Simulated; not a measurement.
# RbPt3S4, PBE: a self-consistent calculation at fixed positions

Program: an electronic-structure code (development build), plane waves with its own PAW datasets. The cell is a crystal's, with a point defect. It was generated, and needn't be a real material.

## Input

Lengths are in Å, energies in eV and positions fractional. Keys for the starting density, mixing and convergence are left out.

```yaml
crystal:
  lattice:
    - [-3.274324, 5.41007, -0.096176]
    - [3.231796, -0.143071, 6.608118]
    - [3.346553, 5.452648, -0.171743]
  atoms:
    - { symbol: Rb, position: [0.664832, 0.314177, 0.356147] }
    - { symbol: Pt, position: [0.005492, 0.007246, 0.995427] }
    - { symbol: S, position: [0.285574, 0.231398, 0.049024] }
    - { symbol: S, position: [0.940323, 0.234663, 0.711738] }
    - { symbol: S, position: [0.700024, 0.758957, 0.945474] }
    - { symbol: S, position: [0.059359, 0.77437, 0.279411] }
    - { symbol: Pt, position: [0.002395, 0.995191, 0.51169] }
    - { symbol: Pt, position: [0.491304, 0.00421, 0.007613] }
kpoints:
  mp_grid: { grid: [4, 3, 4], shift: [0.0, 0.5, 0.5] }
magnetization:
  spin_polarized: false
scf:
  occupations: { method: fermi_dirac }
  lower_state_search: "off"
hamiltonian:
  pseudopotentials: { kind: paw }
  xc: pbe
total_charge: 1
basis:
  ecutwfc: 420
```

## Result

- Free energy: -44453.5931 eV per cell, -5556.6991 eV per atom (its zero depends on the PAW datasets)
- Energy extrapolated to zero smearing: -44453.4677 eV per cell
- Valence electrons: 86
- k-points at the start of the run: 24
- Spin: not polarised

Electrons near each atom are the smooth valence density's integral over a sphere (radii in Å: Rb 1.40, Pt 1.40, S 1.32). The spheres may overlap, only waves up to 11 Å⁻¹ are summed, and the values aren't ionic charges.

| Atom | Electrons |
|---|---|
| Rb 1 | 7.42 |
| Pt 2 | 16.89 |
| S 3 | 5.35 |
| S 4 | 5.28 |
| S 5 | 5.18 |
| S 6 | 5.31 |
| Pt 7 | 16.85 |
| Pt 8 | 16.93 |

Long-wave Fourier components of the smooth valence density, as its integral over the cell times exp(-iG·r), in electrons:

| h k l | d, Å | Re | Im |
|---|---|---|---|
| 0 1 0 | 6.638 | 47.3 | -7.37 |
| 1 0 1 | 5.426 | -18.6 | -0.19 |
| 0 0 1 | 5.311 | 17.6 | -4.26 |
| 1 -1 0 | 5.187 | 17.2 | -6.92 |
| 1 0 0 | 5.165 | 17.5 | 3.95 |
| 0 1 1 | 5.140 | 18.0 | 4.89 |
| 1 -1 1 | 4.306 | -16.2 | 7.12 |
| 1 1 1 | 4.104 | -17.1 | -5.07 |
| 0 1 -1 | 3.571 | 13.4 | -0.23 |
| 1 -2 0 | 3.487 | 13.4 | -3.05 |
| 1 1 0 | 3.467 | 13.7 | -1.04 |
| 0 2 1 | 3.417 | 13.4 | -1.93 |
| 0 2 0 | 3.319 | 20.3 | 2.27 |
| 1 -1 -1 | 3.310 | 4.86 | -1.90 |

This state isn't known to be the ground state.
